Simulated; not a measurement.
# Ba2OsO6W, r2SCAN: a self-consistent calculation at fixed positions

Program: an electronic-structure code (development build), plane waves with its own PAW datasets. The cell is a known structure type with other elements put in, then strained and with its atoms displaced. It was generated, and needn't be a real material.

## Input

Lengths are in Å, energies in eV and positions fractional. Keys for the starting density, mixing and convergence are left out.

```yaml
crystal:
  lattice:
    - [-0.003237, 4.170787, 4.181318]
    - [4.178025, -0.001661, 4.179741]
    - [4.187113, 4.178299, -0.010749]
  atoms:
    - { symbol: Ba, position: [0.232853, 0.259146, 0.268898] }
    - { symbol: Ba, position: [0.724187, 0.760319, 0.757547] }
    - { symbol: Os, position: [0.970646, 0.977244, 0.039246] }
    - { symbol: O, position: [0.730142, 0.251287, 0.275484] }
    - { symbol: O, position: [0.25104, 0.725673, 0.259651] }
    - { symbol: O, position: [0.266038, 0.756651, 0.7454] }
    - { symbol: O, position: [0.746102, 0.265222, 0.725596] }
    - { symbol: O, position: [0.208702, 0.263738, 0.751385] }
    - { symbol: O, position: [0.752481, 0.715504, 0.241894] }
    - { symbol: W, position: [0.538472, 0.481617, 0.478947] }
kpoints:
  mp_grid: { grid: [4, 4, 4], shift: [0.0, 0.0, 0.0] }
magnetization:
  spin_polarized: false
scf:
  occupations: { method: fermi_dirac }
  lower_state_search: "off"
hamiltonian:
  pseudopotentials: { kind: paw }
  xc: r2scan
basis:
  ecutwfc: 500
```

## Result

- Free energy: -37141.2419 eV per cell, -3714.1242 eV per atom (its zero depends on the PAW datasets)
- Energy extrapolated to zero smearing: -37141.2358 eV per cell
- Valence electrons: 86
- k-points at the start of the run: 36
- Spin: not polarised

Electrons near each atom are the smooth valence density's integral over a sphere (radii in Å: Ba 1.40, Os 1.40, O 0.95, W 1.40). The spheres may overlap, only waves up to 11 Å⁻¹ are summed, and the values aren't ionic charges.

| Atom | Electrons |
|---|---|
| Ba 1 | 7.37 |
| Ba 2 | 7.37 |
| Os 3 | 14.76 |
| O 4 | 5.81 |
| O 5 | 5.69 |
| O 6 | 5.64 |
| O 7 | 5.74 |
| O 8 | 5.62 |
| O 9 | 5.81 |
| W 10 | 13.05 |

Long-wave Fourier components of the smooth valence density, as its integral over the cell times exp(-iG·r), in electrons:

| h k l | d, Å | Re | Im |
|---|---|---|---|
| 0 0 1 | 4.839 | -0.45 | -4.20 |
| 1 0 0 | 4.828 | 2.03 | 4.62 |
| 0 1 0 | 4.825 | -0.67 | 0.48 |
| 1 1 1 | 4.823 | 2.83 | 0.76 |
| 1 1 0 | 4.186 | 20.0 | 0.04 |
| 0 1 1 | 4.184 | 20.3 | 5.31 |
| 1 0 1 | 4.175 | 20.5 | -1.97 |
| 1 0 -1 | 2.964 | 12.4 | 0.66 |
| 0 1 -1 | 2.959 | 13.2 | 3.57 |
| 1 1 2 | 2.958 | 13.3 | 1.03 |
| 1 2 1 | 2.955 | 13.7 | 1.94 |
| 1 -1 0 | 2.954 | 12.7 | -0.46 |
| 2 1 1 | 2.953 | 13.4 | -2.83 |
| 1 1 -1 | 2.527 | -2.88 | 5.57 |

This state isn't known to be the ground state.
